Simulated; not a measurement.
# Sn6Ta3, a composed functional: a self-consistent calculation at fixed positions

Program: an electronic-structure code (development build), plane waves with its own PAW datasets. The cell is a known structure type with other elements put in, at an estimated volume. It was generated, and needn't be a real material.

## Input

Lengths are in Å, energies in eV and positions fractional. Keys for the starting density, mixing and convergence are left out.

```yaml
crystal:
  lattice:
    - [5.380631, 0.0, 0.0]
    - [-2.690316, 4.659764, 0.0]
    - [0.0, 0.0, 7.386109]
  atoms:
    - { symbol: Sn, position: [0.167, 0.334, 0.5] }
    - { symbol: Sn, position: [0.833, 0.167, 0.83333] }
    - { symbol: Sn, position: [0.666, 0.833, 0.16667] }
    - { symbol: Sn, position: [0.833, 0.666, 0.5] }
    - { symbol: Sn, position: [0.167, 0.833, 0.83333] }
    - { symbol: Sn, position: [0.334, 0.167, 0.16667] }
    - { symbol: Ta, position: [0.5, 0.0, 0.5] }
    - { symbol: Ta, position: [0.5, 0.5, 0.83333] }
    - { symbol: Ta, position: [0.0, 0.5, 0.16667] }
kpoints:
  mp_grid: { grid: [4, 4, 3], shift: [0.0, 0.0, 0.0] }
magnetization:
  spin_polarized: false
scf:
  occupations: { method: gaussian, width: 0.0109 }
  lower_state_search: "off"
hamiltonian:
  pseudopotentials: { kind: paw }
  xc: { exchange: { b88: 0.12, rpbe: 0.88 }, correlation: lyp }
basis:
  ecutwfc: 420
```

## Result

- Free energy: -65984.7482 eV per cell, -7331.6387 eV per atom (its zero depends on the PAW datasets)
- Energy extrapolated to zero smearing: -65984.7482 eV per cell
- Valence electrons: 123
- k-points at the start of the run: 8
- Spin: not polarised

Electrons near each atom are the smooth valence density's integral over a sphere (radii in Å: Sn 1.40, Ta 1.40). The spheres may overlap, only waves up to 11 Å⁻¹ are summed, and the values aren't ionic charges.

| Atom | Electrons |
|---|---|
| Sn 1 | 12.47 |
| Sn 2 | 12.47 |
| Sn 3 | 12.47 |
| Sn 4 | 12.47 |
| Sn 5 | 12.47 |
| Sn 6 | 12.47 |
| Ta 7 | 11.10 |
| Ta 8 | 11.10 |
| Ta 9 | 11.10 |

Long-wave Fourier components of the smooth valence density, as the integral over the cell of the density times exp(-iG·r), in electrons:

| h k l | d, Å | Re | Im |
|---|---|---|---|
| 0 1 0 | 4.660 | 1.16 | 0.00 |
| 1 0 0 | 4.660 | 1.16 | 0.00 |
| 1 -1 0 | 4.660 | 1.16 | 0.00 |
| 0 1 1 | 3.941 | 2.81 | 0.00 |
| 0 1 -1 | 3.941 | 2.81 | 0.00 |
| 1 0 1 | 3.941 | -1.40 | 2.43 |
| 1 0 -1 | 3.941 | -1.40 | -2.43 |
| 1 -1 1 | 3.941 | -1.40 | -2.43 |
| 1 -1 -1 | 3.941 | -1.40 | 2.43 |
| 0 1 2 | 2.894 | -3.38 | 0.00 |
| 0 1 -2 | 2.894 | -3.38 | 0.00 |
| 1 0 2 | 2.894 | 1.69 | 2.93 |
| 1 0 -2 | 2.894 | 1.69 | -2.93 |
| 1 -1 2 | 2.894 | 1.69 | -2.93 |

This state isn't known to be the ground state.
